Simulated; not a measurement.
# ORhCl4, r2SCAN: a self-consistent calculation at fixed positions

Program: an electronic-structure code (development build), plane waves with its own PAW datasets. The cell is a known structure type with other elements put in, then strained and with its atoms displaced. It was generated, and needn't be a real material.

## Input

Lengths are in Å, energies in eV and positions fractional. Keys for the starting density, mixing and convergence are left out.

```yaml
crystal:
  lattice:
    - [-0.169077, 0.07643, 4.076317]
    - [4.065846, -4.255618, 1.777595]
    - [4.110715, 4.131409, -2.136488]
  atoms:
    - { symbol: O, position: [0.029214, 0.976767, 0.05142] }
    - { symbol: Rh, position: [0.543196, 0.033058, 0.038973] }
    - { symbol: Cl, position: [0.334242, 0.825172, 0.333798] }
    - { symbol: Cl, position: [0.10887, 0.683782, 0.8031] }
    - { symbol: Cl, position: [0.858577, 0.18832, 0.639432] }
    - { symbol: Cl, position: [0.969722, 0.363032, 0.177896] }
kpoints:
  mp_grid: { grid: [5, 3, 3], shift: [0.5, 0.5, 0.5] }
magnetization:
  spin_polarized: false
scf:
  occupations: { method: methfessel_paxton, width: 0.0116 }
  lower_state_search: "off"
hamiltonian:
  pseudopotentials: { kind: paw }
  xc: r2scan
basis:
  ecutwfc: 500
```

## Result

- Free energy: -11311.6913 eV per cell, -1885.2819 eV per atom (its zero depends on the PAW datasets)
- Energy extrapolated to zero smearing: -11311.6913 eV per cell
- Valence electrons: 51
- k-points at the start of the run: 23
- Spin: not polarised

Electrons near each atom are the smooth valence density's integral over a sphere (radii in Å: O 0.95, Rh 1.40, Cl 1.28). The spheres may overlap, only waves up to 11 Å⁻¹ are summed, and the values aren't ionic charges.

| Atom | Electrons |
|---|---|
| O 1 | 5.49 |
| Rh 2 | 15.84 |
| Cl 3 | 6.04 |
| Cl 4 | 5.96 |
| Cl 5 | 5.99 |
| Cl 6 | 6.00 |

Long-wave Fourier components of the smooth valence density, as its integral over the cell times exp(-iG·r), in electrons:

| h k l | d, Å | Re | Im |
|---|---|---|---|
| 0 1 0 | 5.952 | 18.4 | -1.71 |
| 0 0 1 | 5.790 | 17.1 | -5.42 |
| 0 1 -1 | 4.228 | 13.4 | 2.83 |
| 0 1 1 | 4.076 | 11.7 | -5.29 |
| 1 0 -1 | 3.765 | -2.74 | -3.23 |
| 1 0 0 | 3.715 | 1.26 | 0.22 |
| 1 1 -1 | 3.612 | -2.16 | 2.17 |
| 1 1 0 | 3.520 | -0.60 | 1.02 |
| 0 2 0 | 2.976 | 6.49 | -1.87 |
| 0 0 2 | 2.895 | 5.67 | -8.21 |
| 1 -1 0 | 2.879 | -16.4 | 2.93 |
| 1 -1 -1 | 2.876 | -6.73 | -4.38 |
| 1 0 -2 | 2.792 | -15.6 | 5.75 |
| 1 1 -2 | 2.750 | -5.13 | 2.82 |

This state isn't known to be the ground state.
